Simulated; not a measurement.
# Au3LuGa, r2SCAN with spin-orbit coupling: a self-consistent calculation at fixed positions

Program: an electronic-structure code (development build), plane waves with its own PAW datasets. The cell is a known structure type with other elements put in, then strained and with its atoms displaced. It was generated, and needn't be a real material.

## Input

Lengths are in Å, energies in eV and positions fractional. Keys for the starting density, mixing and convergence are left out.

```yaml
crystal:
  lattice:
    - [4.486607, -0.041207, -0.032005]
    - [-0.041207, 4.297736, -0.082687]
    - [-0.032005, -0.082687, 4.499615]
  atoms:
    - { symbol: Au, position: [0.031373, 0.487928, 0.510103] }
    - { symbol: Au, position: [0.458547, 0.025609, 0.497068] }
    - { symbol: Au, position: [0.489877, 0.409133, 0.020811] }
    - { symbol: Lu, position: [0.967799, 0.990453, 0.044277] }
    - { symbol: Ga, position: [0.48176, 0.508669, 0.570098] }
kpoints:
  mp_grid: { grid: [4, 4, 4], shift: [0.5, 0.5, 0.5] }
magnetization:
  noncollinear: true
  spin_orbit: true
scf:
  occupations: { method: fermi_dirac }
hamiltonian:
  pseudopotentials: { kind: paw_fr }
  xc: r2scan
basis:
  ecutwfc: 500
```

## Result

- Free energy: -57919.6566 eV per cell, -11583.9313 eV per atom (its zero depends on the PAW datasets)
- Energy extrapolated to zero smearing: -57919.6296 eV per cell
- Valence electrons: 95
- k-points at the start of the run: 32
- Spin: spinor wavefunctions, with every site's spin moment under 0.01 μB

Electrons near each atom are the smooth valence density's integral over a sphere (radii in Å: Au 1.40, Lu 1.40, Ga 1.40). The spheres may overlap, only waves up to 11 Å⁻¹ are summed, and the values aren't ionic charges.

| Atom | Electrons |
|---|---|
| Au 1 | 18.39 |
| Au 2 | 18.45 |
| Au 3 | 18.37 |
| Lu 4 | 22.77 |
| Ga 5 | 14.64 |

Long-wave Fourier components of the smooth valence density, as its integral over the cell times exp(-iG·r), in electrons:

| h k l | d, Å | Re | Im |
|---|---|---|---|
| 0 0 1 | 4.497 | -5.28 | -2.33 |
| 1 0 0 | 4.486 | -5.52 | -4.92 |
| 0 1 0 | 4.295 | -3.10 | -9.74 |
| 1 0 -1 | 3.200 | 11.3 | 15.5 |
| 0 1 -1 | 3.166 | 16.0 | 5.36 |
| 1 0 1 | 3.153 | 14.1 | 2.98 |
| 1 -1 0 | 3.132 | 14.3 | -3.53 |
| 1 1 0 | 3.073 | 11.8 | 12.4 |
| 0 1 1 | 3.049 | 14.3 | -11.5 |
| 1 -1 1 | 2.591 | 34.2 | -4.93 |
| 1 1 -1 | 2.582 | 33.4 | 11.1 |
| 1 -1 -1 | 2.550 | 35.3 | -0.32 |
| 1 1 1 | 2.494 | 35.1 | 6.77 |
| 0 0 2 | 2.248 | 41.6 | -16.1 |

This state isn't known to be the ground state.
